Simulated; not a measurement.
# MnNi, PBE: a self-consistent calculation at fixed positions

Program: an electronic-structure code (development build), plane waves with its own PAW datasets. The cell is a known structure type with other elements put in, at an estimated volume, with no exact symmetry. It was generated, and needn't be a real material.

## Input

Lengths are in Å, energies in eV and positions fractional. Keys for the starting density, mixing and convergence are left out.

```yaml
crystal:
  lattice:
    - [3.75071646, 1.87098167, 1.80581425]
    - [1.9289264, 3.49475725, 1.80860945]
    - [1.87903226, 1.82196525, 3.69464204]
  atoms:
    - { symbol: Mn, position: [0.016238098, 0.974693278, 0.033233925], spin: 3.41, spin_axis: [0.0, 0.0, 1.0] }
    - { symbol: Ni, position: [0.513609853, 0.478727804, 0.493427981], spin: 1.51, spin_axis: [0.93318, 0.0, 0.3594] }
kpoints:
  mp_grid: { grid: [8, 9, 8], shift: [0.5, 0.5, 0.5] }
magnetization:
  noncollinear: true
  spin_orbit: false
scf:
  occupations: { method: cold, width: 0.0259 }
hamiltonian:
  pseudopotentials: { kind: paw }
  xc: pbe
basis:
  ecutwfc: 420
```

## Result

The moments were held by a constraint that the input above leaves out: spin_locking {"lock_directions": true}.

- Free energy: -9738.1261 eV per cell, -4869.0630 eV per atom (its zero depends on the PAW datasets)
- Energy extrapolated to zero smearing: -9738.1262 eV per cell
- Valence electrons: 33
- k-points at the start of the run: 288
- Spin: spinor wavefunctions
- Total spin moment of the cell: about (0.2, 0.0, 1.6) μB

Electrons near each atom are the smooth valence density's integral over a sphere (radii in Å: Mn 1.40, Ni 1.38). The spheres may overlap, only waves up to 11 Å⁻¹ are summed, and the values aren't ionic charges. The spin moments are the program's own, under a smooth weight round each atom that overlaps its neighbours', so an atom can show some of a neighbour's spin and they needn't add up to the total.

| Atom | Electrons | Spin moment (x, y, z), μB |
|---|---|---|
| Mn 1 | 14.86 | 0.00, 0.00, 1.44 |
| Ni 2 | 17.89 | 0.17, 0.00, 0.10 |

Long-wave Fourier components of the smooth valence density, as the integral over the cell of the density times exp(-iG·r), in electrons:

| h k l | d, Å | Re | Im |
|---|---|---|---|
| 1 1 1 | 4.235 | -3.25 | -3.26 |
| 0 0 1 | 2.252 | -3.28 | -2.22 |
| 1 0 0 | 2.192 | -3.10 | 0.12 |
| 1 1 0 | 2.136 | 18.9 | 0.98 |
| 2 2 2 | 2.118 | 18.3 | -0.41 |
| 0 1 1 | 2.049 | 18.1 | 1.47 |
| 0 1 0 | 2.040 | -3.04 | -0.23 |
| 1 0 1 | 2.024 | 17.6 | -2.76 |
| 1 1 2 | 1.867 | 16.2 | -1.16 |
| 2 1 1 | 1.859 | 16.4 | -1.69 |
| 1 2 1 | 1.695 | 14.9 | 2.03 |
| 2 2 1 | 1.684 | -2.70 | -1.82 |
| 2 1 2 | 1.668 | -3.41 | -3.10 |
| 1 2 2 | 1.623 | -2.54 | -3.40 |
